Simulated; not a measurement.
# Sc5Pd4Si6, a composed functional: a self-consistent calculation at fixed positions

Program: an electronic-structure code (development build), plane waves with its own PAW datasets. The cell matches entry 7047198 of the Crystallography Open Database, at 0.987 times its volume per atom.

## Input

Lengths are in Å, energies in eV and positions fractional. Keys for the starting density, mixing and convergence are left out.

```yaml
crystal:
  lattice:
    - [-1.979393, 4.708594, 6.549862]
    - [3.958787, 0.0, 0.0]
    - [1.979393, 4.708594, -6.549862]
  atoms:
    - { symbol: Sc, position: [0.0, 0.0, 0.0] }
    - { symbol: Sc, position: [0.27248, 0.27248, 0.72752] }
    - { symbol: Sc, position: [0.72752, 0.72752, 0.27248] }
    - { symbol: Sc, position: [0.6719, 0.5, 0.6719] }
    - { symbol: Sc, position: [0.3281, 0.5, 0.3281] }
    - { symbol: Pd, position: [0.43572, 0.16844, 0.09884] }
    - { symbol: Pd, position: [0.90116, 0.16844, 0.56428] }
    - { symbol: Pd, position: [0.56428, 0.83156, 0.90116] }
    - { symbol: Pd, position: [0.09884, 0.83156, 0.43572] }
    - { symbol: Si, position: [0.72997, 0.35364, 0.02269] }
    - { symbol: Si, position: [0.97731, 0.35364, 0.27003] }
    - { symbol: Si, position: [0.27003, 0.64636, 0.97731] }
    - { symbol: Si, position: [0.02269, 0.64636, 0.72997] }
    - { symbol: Si, position: [0.41114, 0.91114, 0.58886] }
    - { symbol: Si, position: [0.58886, 0.08886, 0.41114] }
kpoints:
  mp_grid: { grid: [3, 5, 3], shift: [0.0, 0.0, 0.0] }
magnetization:
  spin_polarized: false
scf:
  occupations: { method: fermi_dirac }
  lower_state_search: "off"
hamiltonian:
  pseudopotentials: { kind: paw }
  xc:
    exchange: { pbe: { weight: 1.0, kappa: 0.682, mu: 0.1146 } }
    correlation: { pbe: { weight: 1.0, beta: 0.0751 } }
basis:
  ecutwfc: 420
```

## Result

- Free energy: -41781.4376 eV per cell, -2785.4292 eV per atom (its zero depends on the PAW datasets)
- Energy extrapolated to zero smearing: -41781.3558 eV per cell
- Valence electrons: 151
- k-points at the start of the run: 16
- Spin: not polarised

Electrons near each atom are the smooth valence density's integral over a sphere (radii in Å: Sc 1.40, Pd 1.40, Si 1.40). The spheres may overlap, only waves up to 11 Å⁻¹ are summed, and the values aren't ionic charges.

| Atom | Electrons |
|---|---|
| Sc 1 | 9.40 |
| Sc 2 | 9.72 |
| Sc 3 | 9.72 |
| Sc 4 | 9.65 |
| Sc 5 | 9.65 |
| Pd 6 | 17.57 |
| Pd 7 | 17.57 |
| Pd 8 | 17.57 |
| Pd 9 | 17.57 |
| Si 10 | 3.69 |
| Si 11 | 3.69 |
| Si 12 | 3.69 |
| Si 13 | 3.69 |
| Si 14 | 3.80 |
| Si 15 | 3.80 |

Long-wave Fourier components of the smooth valence density, as its integral over the cell times exp(-iG·r), in electrons:

| h k l | d, Å | Re | Im |
|---|---|---|---|
| 0 0 1 | 7.646 | -5.72 | 0.00 |
| 1 0 0 | 7.646 | -5.72 | 0.00 |
| 1 0 -1 | 6.550 | -24.1 | 0.00 |
| 1 0 1 | 4.709 | -37.2 | 0.00 |
| 1 0 -2 | 3.961 | 8.05 | 0.00 |
| 2 0 -1 | 3.961 | 8.05 | 0.00 |
| 0 0 2 | 3.823 | 13.7 | 0.00 |
| 2 0 0 | 3.823 | 13.7 | 0.00 |
| 0 1 0 | 3.789 | 15.5 | 0.00 |
| 1 -1 -1 | 3.789 | 15.5 | 0.00 |
| 0 1 1 | 3.649 | 14.9 | 0.00 |
| 1 -1 0 | 3.649 | 14.9 | 0.00 |
| 2 0 -2 | 3.275 | 2.47 | 0.00 |
| 0 1 -1 | 3.188 | 2.63 | 0.00 |

This state isn't known to be the ground state.
